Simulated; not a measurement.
# TiCo2Sn, BLYP +U: a self-consistent calculation at fixed positions

Program: an electronic-structure code (development build), plane waves with its own PAW datasets. The cell matches entry 1528078 of the Crystallography Open Database, at 0.972 times its volume per atom.

## Input

Lengths are in Å, energies in eV and positions fractional. Keys for the starting density, mixing and convergence are left out.

```yaml
crystal:
  lattice:
    - [0.0, 3.00518371, 3.00518371]
    - [3.00518371, 0.0, 3.00518371]
    - [3.00518371, 3.00518371, 0.0]
  atoms:
    - { symbol: Ti, position: [0.5, 0.5, 0.5] }
    - { symbol: Co, position: [0.75, 0.75, 0.75] }
    - { symbol: Sn, position: [0.0, 0.0, 0.0] }
    - { symbol: Co, position: [0.25, 0.25, 0.25] }
kpoints:
  mp_grid: { grid: [5, 5, 5], shift: [0.0, 0.0, 0.0] }
magnetization:
  spin_polarized: true
scf:
  occupations: { method: gaussian, width: 0.1305 }
hamiltonian:
  pseudopotentials: { kind: paw }
  xc: blyp
  hubbard:
    projectors: all-electron-ortho-atomic
    sites:
      - { species: Co, l: d, u_eff: 1.51 }
      - { species: Ti, l: d, u_eff: 6.71 }
basis:
  ecutwfc: 420
```

## Result

- Free energy: -18807.9076 eV per cell, -4701.9769 eV per atom (its zero depends on the PAW datasets)
- Energy extrapolated to zero smearing: -18807.8992 eV per cell
- Valence electrons: 60
- k-points at the start of the run: 63 (the crystal's symmetry wasn't imposed)
- Spin: collinear
- Total spin moment of the cell: about 2.4 μB

Electrons near each atom are the smooth valence density's integral over a sphere (radii in Å: Ti 1.40, Co 1.39, Sn 1.40). The spheres may overlap, only waves up to 11 Å⁻¹ are summed, and the values aren't ionic charges. The spin moments are the program's own, from other spheres that don't overlap.

| Atom | Electrons | Spin moment, μB |
|---|---|---|
| Ti 1 | 11.13 | 1.23 |
| Co 2 | 17.03 | 0.59 |
| Sn 3 | 12.82 | -0.03 |
| Co 4 | 17.03 | 0.59 |

Long-wave Fourier components of the smooth valence density, as its integral over the cell times exp(-iG·r), in electrons:

| h k l | d, Å | Re | Im |
|---|---|---|---|
| 0 1 0 | 3.470 | 1.08 | 0.00 |
| 1 0 0 | 3.470 | 1.08 | 0.00 |
| 0 0 1 | 3.470 | 1.08 | 0.00 |
| 1 1 1 | 3.470 | 1.06 | 0.00 |
| 0 1 1 | 3.005 | -9.94 | 0.00 |
| 1 0 1 | 3.005 | -9.94 | 0.00 |
| 1 1 0 | 3.005 | -9.94 | 0.00 |
| 0 1 -1 | 2.125 | 31.1 | 0.00 |
| 1 0 -1 | 2.125 | 31.1 | 0.00 |
| 1 1 2 | 2.125 | 31.2 | 0.00 |
| 1 2 1 | 2.125 | 31.2 | 0.00 |
| 1 -1 0 | 2.125 | 31.1 | 0.00 |
| 2 1 1 | 2.125 | 31.2 | 0.00 |
| 0 1 2 | 1.812 | 0.25 | 0.00 |

This state isn't known to be the ground state.
